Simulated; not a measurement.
# Rh3CaB2, a composed functional: a self-consistent calculation at fixed positions

Program: an electronic-structure code (development build), plane waves with its own PAW datasets. The cell is strained, with displaced atoms. It was generated, and needn't be a real material.

## Input

Lengths are in Å, energies in eV and positions fractional. Keys for the starting density, mixing and convergence are left out.

```yaml
crystal:
  lattice:
    - [5.546143, 0.028231, -0.036371]
    - [-2.748623, 4.942589, -0.017623]
    - [-0.019126, -0.021743, 2.906694]
  atoms:
    - { symbol: Rh, position: [0.508737, 0.001208, 0.996312] }
    - { symbol: Rh, position: [0.506948, 0.495225, 0.997446] }
    - { symbol: Rh, position: [0.99758, 0.490308, 0.002657] }
    - { symbol: Ca, position: [0.984511, 0.993619, 0.487735] }
    - { symbol: B, position: [0.332954, 0.657553, 0.505465] }
    - { symbol: B, position: [0.66296, 0.322955, 0.513155] }
kpoints:
  mp_grid: { grid: [2, 2, 4], shift: [0, 0, 0] }
magnetization:
  spin_polarized: false
scf:
  occupations: { method: fermi_dirac, width: 0.0177 }
hamiltonian:
  pseudopotentials: { kind: paw }
  xc:
    exchange: pbe
    correlation: pbe
    exx: { coeff: 0.209, omega: 0.1 }
basis:
  ecutwfc: 420
```

## Result

The hybrid ran on the mesh above. Its free energy and density were then corrected to a 4×4×6 mesh, by adding the change that a PBE run showed between the two meshes.

- Free energy: -21347.1360 eV per cell, -3557.8560 eV per atom (its zero depends on the PAW datasets)
- Valence electrons: 67
- k-points at the start of the run: 12
- Spin: not polarised

Electrons near each atom are the smooth valence density's integral over a sphere (radii in Å: Rh 1.40, Ca 1.40, B 1.15). The spheres may overlap, only waves up to 11 Å⁻¹ are summed, and the values aren't ionic charges.

| Atom | Electrons |
|---|---|
| Rh 1 | 16.60 |
| Rh 2 | 16.65 |
| Rh 3 | 16.61 |
| Ca 4 | 8.51 |
| B 5 | 2.99 |
| B 6 | 3.12 |

Long-wave Fourier components of the smooth valence density, as its integral over the cell times exp(-iG·r), in electrons:

| h k l | d, Å | Re | Im |
|---|---|---|---|
| 0 1 0 | 4.956 | -8.68 | -1.23 |
| 1 0 0 | 4.860 | -8.73 | 2.34 |
| 1 -1 0 | 4.819 | -8.67 | 0.82 |
| 0 0 1 | 2.906 | 23.2 | -0.02 |
| 1 1 0 | 2.851 | -2.68 | 0.65 |
| 1 -2 0 | 2.826 | -2.69 | 0.22 |
| 2 -1 0 | 2.773 | -2.69 | 1.19 |
| 0 1 -1 | 2.523 | -12.9 | -0.80 |
| 1 0 -1 | 2.515 | -12.7 | 1.53 |
| 1 -1 -1 | 2.493 | -12.8 | 0.22 |
| 0 1 1 | 2.491 | -12.6 | -1.22 |
| 1 -1 1 | 2.484 | -12.6 | -0.47 |
| 0 2 0 | 2.478 | 30.1 | 1.72 |
| 1 0 1 | 2.474 | -12.6 | -0.35 |

This state isn't known to be the ground state.
